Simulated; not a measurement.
# Ag2P2F2, B3LYP: a self-consistent calculation at fixed positions

Program: an electronic-structure code (development build), plane waves with its own PAW datasets. The cell is a known structure type with other elements put in, at an estimated volume. It was generated, and needn't be a real material.

## Input

Lengths are in Å, energies in eV and positions fractional. Keys for the starting density, mixing and convergence are left out.

```yaml
crystal:
  lattice:
    - [1.941393, 3.362589, 0.0]
    - [-1.941393, 3.362589, 0.0]
    - [0.0, 0.0, 7.117998]
  atoms:
    - { symbol: Ag, position: [0.3333, 0.3334, 0.75] }
    - { symbol: Ag, position: [0.6666, 0.6667, 0.25] }
    - { symbol: P, position: [0.3333, 0.3334, 0.25] }
    - { symbol: P, position: [0.6666, 0.6667, 0.75] }
    - { symbol: F, position: [0.0, 0.0, 0.0] }
    - { symbol: F, position: [0.0, 0.0, 0.5] }
kpoints:
  mp_grid: { grid: [3, 3, 2], shift: [0, 0, 0] }
magnetization:
  spin_polarized: false
scf:
  occupations: { method: cold, width: 0.0134 }
hamiltonian:
  pseudopotentials: { kind: paw }
  xc: b3lyp
basis:
  ecutwfc: 420
```

## Result

The hybrid ran on the mesh above. Its free energy and density were then corrected to a 5×5×3 mesh, by adding the change that a BLYP run showed between the two meshes.

- Free energy: -18341.3987 eV per cell, -3056.8998 eV per atom (its zero depends on the PAW datasets)
- Valence electrons: 62
- k-points at the start of the run: 8
- Spin: not polarised

Electrons near each atom are the smooth valence density's integral over a sphere (radii in Å: Ag 1.40, P 1.39, F 0.96). The spheres may overlap, only waves up to 11 Å⁻¹ are summed, and the values aren't ionic charges.

| Atom | Electrons |
|---|---|
| Ag 1 | 18.45 |
| Ag 2 | 18.45 |
| P 3 | 4.61 |
| P 4 | 4.61 |
| F 5 | 6.64 |
| F 6 | 6.64 |

Long-wave Fourier components of the smooth valence density, as its integral over the cell times exp(-iG·r), in electrons:

| h k l | d, Å | Re | Im |
|---|---|---|---|
| 0 0 2 | 3.559 | -20.8 | 0.00 |
| 1 0 0 | 3.363 | -3.87 | 0.00 |
| 0 1 0 | 3.363 | -3.87 | 0.00 |
| 1 1 0 | 3.363 | -3.86 | 0.00 |
| 0 1 1 | 3.040 | 19.1 | -0.01 |
| 0 1 -1 | 3.040 | -19.1 | 0.01 |
| 1 0 1 | 3.040 | 19.1 | 0.01 |
| 1 0 -1 | 3.040 | -19.1 | -0.01 |
| 1 1 1 | 3.040 | -19.1 | 0.00 |
| 1 1 -1 | 3.040 | 19.1 | 0.00 |
| 0 1 2 | 2.444 | 21.3 | 0.00 |
| 0 1 -2 | 2.444 | 21.3 | 0.00 |
| 1 0 2 | 2.444 | 21.3 | 0.00 |
| 1 0 -2 | 2.444 | 21.3 | 0.00 |

This state isn't known to be the ground state.
